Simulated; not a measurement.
# As2CaAu2, PBE: a self-consistent calculation at fixed positions

Program: an electronic-structure code (development build), plane waves with its own PAW datasets. The cell is a known structure type with other elements put in, at an estimated volume. It was generated, and needn't be a real material.

## Input

Lengths are in Å, energies in eV and positions fractional. Keys for the starting density, mixing and convergence are left out.

```yaml
crystal:
  lattice:
    - [4.232622, 0.0, 0.0]
    - [-2.116311, 3.665561, 0.0]
    - [0.0, 0.0, 7.128948]
  atoms:
    - { symbol: As, position: [0.3333, 0.6667, 0.2583] }
    - { symbol: As, position: [0.6667, 0.3333, 0.7417] }
    - { symbol: Ca, position: [0.0, 0.0, 0.0] }
    - { symbol: Au, position: [0.3333, 0.6667, 0.6303] }
    - { symbol: Au, position: [0.6667, 0.3333, 0.3697] }
kpoints:
  mp_grid: { grid: [5, 5, 3], shift: [0.0, 0.0, 0.5] }
magnetization:
  spin_polarized: false
scf:
  occupations: { method: fermi_dirac, width: 0.09 }
  lower_state_search: "off"
hamiltonian:
  pseudopotentials: { kind: paw }
  xc: pbe
basis:
  ecutwfc: 420
```

## Result

- Free energy: -37829.6367 eV per cell, -7565.9273 eV per atom (its zero depends on the PAW datasets)
- Energy extrapolated to zero smearing: -37829.6022 eV per cell
- Valence electrons: 78
- k-points at the start of the run: 24
- Spin: not polarised

Electrons near each atom are the smooth valence density's integral over a sphere (radii in Å: As 1.40, Ca 1.40, Au 1.40). The spheres may overlap, only waves up to 11 Å⁻¹ are summed, and the values aren't ionic charges.

| Atom | Electrons |
|---|---|
| As 1 | 14.19 |
| As 2 | 14.19 |
| Ca 3 | 8.43 |
| Au 4 | 17.92 |
| Au 5 | 17.92 |

Long-wave Fourier components of the smooth valence density, as its integral over the cell times exp(-iG·r), in electrons:

| h k l | d, Å | Re | Im |
|---|---|---|---|
| 0 0 1 | 7.129 | -16.4 | 0.00 |
| 0 1 0 | 3.666 | -18.4 | 0.00 |
| 1 0 0 | 3.666 | -18.4 | 0.00 |
| 1 -1 0 | 3.666 | -18.4 | 0.00 |
| 0 0 2 | 3.564 | -17.5 | 0.00 |
| 0 1 1 | 3.260 | 17.4 | 0.00 |
| 0 1 -1 | 3.260 | 12.5 | 0.00 |
| 1 0 1 | 3.260 | 12.5 | 0.00 |
| 1 0 -1 | 3.260 | 17.4 | 0.00 |
| 1 -1 1 | 3.260 | 17.4 | 0.00 |
| 1 -1 -1 | 3.260 | 12.5 | 0.00 |
| 0 1 2 | 2.555 | 30.0 | 0.00 |
| 0 1 -2 | 2.555 | -1.21 | 0.00 |
| 1 0 2 | 2.555 | -1.21 | 0.00 |

This state isn't known to be the ground state.
